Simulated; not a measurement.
# Ni2O6MnW, PBE +U: a self-consistent calculation at fixed positions

Program: an electronic-structure code (development build), plane waves with its own PAW datasets. The cell is a slab in vacuum. It was generated, and needn't be a real material.

## Input

Lengths are in Å, energies in eV and positions fractional. Keys for the starting density, mixing and convergence are left out.

```yaml
crystal:
  lattice:
    - [4.862634, 0.0, 0.0]
    - [-2.43426, 4.189096, 0.0]
    - [0.0, 0.0, 20.02217247]
  atoms:
    - { symbol: Ni, position: [0.55347, 0.458666, 0.57480507], spin: 2.0 }
    - { symbol: Ni, position: [0.870886, 0.127445, 0.4749856], spin: 2.0 }
    - { symbol: O, position: [0.376047, 0.133603, 0.47483633], spin: 0.0 }
    - { symbol: O, position: [0.023443, 0.942855, 0.57437899], spin: 0.0 }
    - { symbol: O, position: [0.046285, 0.472594, 0.57243179], spin: 0.0 }
    - { symbol: O, position: [0.36908, 0.630832, 0.47346176], spin: 0.0 }
    - { symbol: O, position: [0.536259, 0.950705, 0.57547064], spin: 0.0 }
    - { symbol: O, position: [0.880018, 0.616628, 0.47449235], spin: 0.0 }
    - { symbol: Mn, position: [0.219456, 0.801171, 0.522768], spin: 4.5 }
    - { symbol: W, position: [0.538449, 0.464765, 0.42452936], spin: 1.0 }
kpoints:
  mp_grid: { grid: [4, 4, 1], shift: [0.5, 0.5, 0.0] }
magnetization:
  spin_polarized: true
scf:
  occupations: { method: fermi_dirac }
hamiltonian:
  pseudopotentials: { kind: paw }
  xc: pbe
  hubbard:
    projectors: all-electron-ortho-atomic
    sites:
      - { species: Mn, l: d, u_eff: 5.18 }
      - { species: Ni, l: d, u_eff: 1.1 }
      - { species: W, l: d, u_eff: 2.14 }
efield:
  axis: 3
  dipole_correction: true
  amplitude: -0.098
basis:
  ecutwfc: 420
```

## Result

- Free energy: -29343.5667 eV per cell, -2934.3567 eV per atom (its zero depends on the PAW datasets)
- Energy extrapolated to zero smearing: -29343.4841 eV per cell
- Valence electrons: 101
- k-points at the start of the run: 8
- Spin: collinear
- Total spin moment of the cell: about 5.2 μB

Electrons near each atom are the smooth valence density's integral over a sphere (radii in Å: Ni 1.38, O 0.95, Mn 1.40, W 1.40). The spheres may overlap, only waves up to 11 Å⁻¹ are summed, and the values aren't ionic charges. The spin moments are the program's own, from other spheres that don't overlap.

| Atom | Electrons | Spin moment, μB |
|---|---|---|
| Ni 1 | 16.84 | 1.42 |
| Ni 2 | 17.17 | 0.97 |
| O 3 | 6.03 | 0.01 |
| O 4 | 5.54 | 0.46 |
| O 5 | 5.59 | 0.44 |
| O 6 | 6.04 | 0.02 |
| O 7 | 5.59 | 0.43 |
| O 8 | 5.96 | 0.03 |
| Mn 9 | 18.87 | 2.07 |
| W 10 | 14.03 | -0.29 |

Long-wave Fourier components of the smooth valence density, as its integral over the cell times exp(-iG·r), in electrons:

| h k l | d, Å | Re | Im |
|---|---|---|---|
| 0 0 1 | 20.022 | -94.1 | 6.37 |
| 0 0 2 | 10.011 | 75.2 | -10.8 |
| 0 0 3 | 6.674 | -49.7 | 11.8 |
| 0 0 4 | 5.005 | 23.7 | -8.42 |
| 1 -1 0 | 4.207 | 4.88 | -5.97 |
| 1 0 0 | 4.204 | -9.03 | 1.73 |
| 0 1 0 | 4.189 | -8.60 | 0.24 |
| 1 -1 1 | 4.117 | 0.10 | 3.29 |
| 1 -1 -1 | 4.117 | -6.39 | 6.43 |
| 1 0 1 | 4.115 | 9.02 | -1.88 |
| 1 0 -1 | 4.115 | 4.98 | -0.27 |
| 0 1 1 | 4.100 | 3.48 | -1.23 |
| 0 1 -1 | 4.100 | 9.71 | 0.09 |
| 0 0 5 | 4.004 | -2.42 | 1.21 |

This state isn't known to be the ground state.
